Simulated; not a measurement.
# Rh2Pb4, r2SCAN: a self-consistent calculation at fixed positions

Program: an electronic-structure code (development build), plane waves with its own PAW datasets. The cell matches entry 1524519 of the Crystallography Open Database, at 1.001 times its volume per atom.

## Input

Lengths are in Å, energies in eV and positions fractional. Keys for the starting density, mixing and convergence are left out.

```yaml
crystal:
  lattice:
    - [-3.33781473, 3.33781473, 2.91621182]
    - [3.33781473, -3.33781473, 2.91621182]
    - [3.33781473, 3.33781473, -2.91621182]
  atoms:
    - { symbol: Rh, position: [0.25, 0.25, 0.0] }
    - { symbol: Rh, position: [0.75, 0.75, 0.0] }
    - { symbol: Pb, position: [0.666, 0.166, 0.832] }
    - { symbol: Pb, position: [0.166, 0.334, 0.5] }
    - { symbol: Pb, position: [0.334, 0.834, 0.168] }
    - { symbol: Pb, position: [0.834, 0.666, 0.5] }
kpoints:
  mp_grid: { grid: [4, 4, 4], shift: [0.5, 0.5, 0.5] }
magnetization:
  spin_polarized: false
scf:
  occupations: { method: fermi_dirac }
  lower_state_search: "off"
hamiltonian:
  pseudopotentials: { kind: paw }
  xc: r2scan
basis:
  ecutwfc: 500
```

## Result

- Free energy: -60514.6994 eV per cell, -10085.7832 eV per atom (its zero depends on the PAW datasets)
- Energy extrapolated to zero smearing: -60514.6617 eV per cell
- Valence electrons: 90
- k-points at the start of the run: 11
- Spin: not polarised

Electrons near each atom are the smooth valence density's integral over a sphere (radii in Å: Rh 1.40, Pb 1.40). The spheres may overlap, only waves up to 11 Å⁻¹ are summed, and the values aren't ionic charges.

| Atom | Electrons |
|---|---|
| Rh 1 | 16.28 |
| Rh 2 | 16.28 |
| Pb 3 | 12.09 |
| Pb 4 | 12.09 |
| Pb 5 | 12.09 |
| Pb 6 | 12.09 |

Long-wave Fourier components of the smooth valence density, as its integral over the cell times exp(-iG·r), in electrons:

| h k l | d, Å | Re | Im |
|---|---|---|---|
| 0 0 1 | 4.720 | 17.3 | 0.00 |
| 1 -1 0 | 4.720 | 17.3 | 0.00 |
| 1 -1 1 | 3.338 | 7.08 | 0.00 |
| 1 -1 -1 | 3.338 | 7.08 | 0.00 |
| 1 1 -1 | 2.916 | 8.03 | 0.00 |
| 1 0 1 | 2.658 | -19.6 | 0.00 |
| 1 -2 1 | 2.658 | 19.6 | 0.00 |
| 0 1 1 | 2.658 | 19.6 | 0.00 |
| 0 1 -2 | 2.658 | -19.6 | 0.00 |
| 1 0 -2 | 2.658 | 19.6 | 0.00 |
| 1 -2 0 | 2.658 | -19.6 | 0.00 |
| 2 -1 0 | 2.658 | 19.6 | 0.00 |
| 2 -1 -1 | 2.658 | -19.6 | 0.00 |
| 0 2 -1 | 2.481 | -24.0 | 0.00 |

This state isn't known to be the ground state.
